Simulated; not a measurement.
# GeBaGaH, PBE: a self-consistent calculation at fixed positions

Program: an electronic-structure code (development build), plane waves with its own PAW datasets. The cell matches entry 4124015 of the Crystallography Open Database, at 1.017 times its volume per atom.

## Input

Lengths are in Å, energies in eV and positions fractional. Keys for the starting density, mixing and convergence are left out.

```yaml
crystal:
  lattice:
    - [2.179313, 3.77468, 0.0]
    - [-2.179313, 3.77468, 0.0]
    - [0.0, 0.0, 5.218505]
  atoms:
    - { symbol: Ge, position: [0.3333, 0.3334, 0.4437] }
    - { symbol: Ba, position: [0.0, 0.0, 0.0] }
    - { symbol: Ga, position: [0.6667, 0.6666, 0.5432] }
    - { symbol: H, position: [0.6667, 0.6666, 0.873] }
kpoints:
  mp_grid: { grid: [5, 5, 4], shift: [0.0, 0.0, 0.0] }
magnetization:
  spin_polarized: false
scf:
  occupations: { method: fermi_dirac }
  lower_state_search: "off"
hamiltonian:
  pseudopotentials: { kind: paw }
  xc: pbe
basis:
  ecutwfc: 420
```

## Result

- Free energy: -14045.4282 eV per cell, -3511.3570 eV per atom (its zero depends on the PAW datasets)
- Energy extrapolated to zero smearing: -14045.4248 eV per cell
- Valence electrons: 38
- k-points at the start of the run: 33
- Spin: not polarised

Electrons near each atom are the smooth valence density's integral over a sphere (radii in Å: Ge 1.40, Ba 1.40, Ga 1.40, H 0.66). The spheres may overlap, only waves up to 11 Å⁻¹ are summed, and the values aren't ionic charges.

| Atom | Electrons |
|---|---|
| Ge 1 | 12.96 |
| Ba 2 | 7.39 |
| Ga 3 | 12.13 |
| H 4 | 0.68 |

Long-wave Fourier components of the smooth valence density, as its integral over the cell times exp(-iG·r), in electrons:

| h k l | d, Å | Re | Im |
|---|---|---|---|
| 0 0 1 | 5.218 | -15.0 | -0.56 |
| 0 1 0 | 3.775 | -6.15 | -0.01 |
| 1 0 0 | 3.775 | -6.13 | -0.01 |
| 1 1 0 | 3.775 | -6.13 | 0.01 |
| 0 1 1 | 3.058 | 6.73 | 0.97 |
| 0 1 -1 | 3.058 | 17.9 | 0.53 |
| 1 0 1 | 3.058 | 6.72 | 0.97 |
| 1 0 -1 | 3.058 | 17.8 | 0.53 |
| 1 1 1 | 3.058 | 17.8 | -0.53 |
| 1 1 -1 | 3.058 | 6.72 | -0.97 |
| 0 0 2 | 2.609 | 16.3 | 2.08 |
| 1 2 0 | 2.179 | 17.1 | 0.00 |
| 1 -1 0 | 2.179 | 17.1 | 0.00 |
| 2 1 0 | 2.179 | 17.1 | 0.00 |

This state isn't known to be the ground state.
